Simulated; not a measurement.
# Al, a composed functional: a self-consistent calculation at fixed positions

Program: an electronic-structure code (development build), plane waves with its own PAW datasets. The system is an isolated atom, molecule or cluster in a periodic box.

## Input

Lengths are in Å, energies in eV and positions fractional. Keys for the starting density, mixing and convergence are left out.

```yaml
crystal:
  lattice:
    - [10.883958, 0.0, 0.0]
    - [0.0, 8.30887, 0.0]
    - [0.0, 0.0, 9.539508]
  atoms:
    - { symbol: Al, position: [0.194838, 0.517907, 0.495745] }
kpoints:
  mp_grid: { grid: [1, 1, 1], shift: [0.0, 0.0, 0.0] }
magnetization:
  spin_polarized: false
scf:
  occupations: { method: fermi_dirac }
  lower_state_search: "off"
hamiltonian:
  pseudopotentials: { kind: paw }
  xc: { exchange: pbe, correlation: lda }
basis:
  ecutwfc: 420
```

## Result

- Free energy: -548.1558 eV per cell, -548.1558 eV per atom (its zero depends on the PAW datasets)
- Energy extrapolated to zero smearing: -548.0215 eV per cell
- Valence electrons: 3
- k-points at the start of the run: 1
- Spin: not polarised

Electrons near each atom are the smooth valence density's integral over a sphere (radii in Å: Al 1.40). The spheres may overlap, only waves up to 11 Å⁻¹ are summed, and the values aren't ionic charges.

| Atom | Electrons |
|---|---|
| Al 1 | 1.55 |

Long-wave Fourier components of the smooth valence density, as its integral over the cell times exp(-iG·r), in electrons:

| h k l | d, Å | Re | Im |
|---|---|---|---|
| 1 0 0 | 10.884 | 0.87 | -2.42 |
| 0 0 1 | 9.540 | -2.47 | -0.07 |
| 0 1 0 | 8.309 | -2.34 | 0.26 |
| 1 0 1 | 7.174 | -0.78 | 1.98 |
| 1 0 -1 | 7.174 | -0.67 | 2.02 |
| 1 1 0 | 6.604 | -0.47 | 1.98 |
| 1 -1 0 | 6.604 | -0.90 | 1.82 |
| 0 1 1 | 6.266 | 1.95 | -0.17 |
| 0 1 -1 | 6.266 | 1.94 | -0.27 |
| 2 0 0 | 5.442 | -1.27 | -1.06 |
| 1 1 1 | 5.430 | 0.44 | -1.64 |
| 1 1 -1 | 5.430 | 0.35 | -1.66 |
| 1 -1 1 | 5.430 | 0.79 | -1.50 |
| 1 -1 -1 | 5.430 | 0.71 | -1.54 |

This state isn't known to be the ground state.
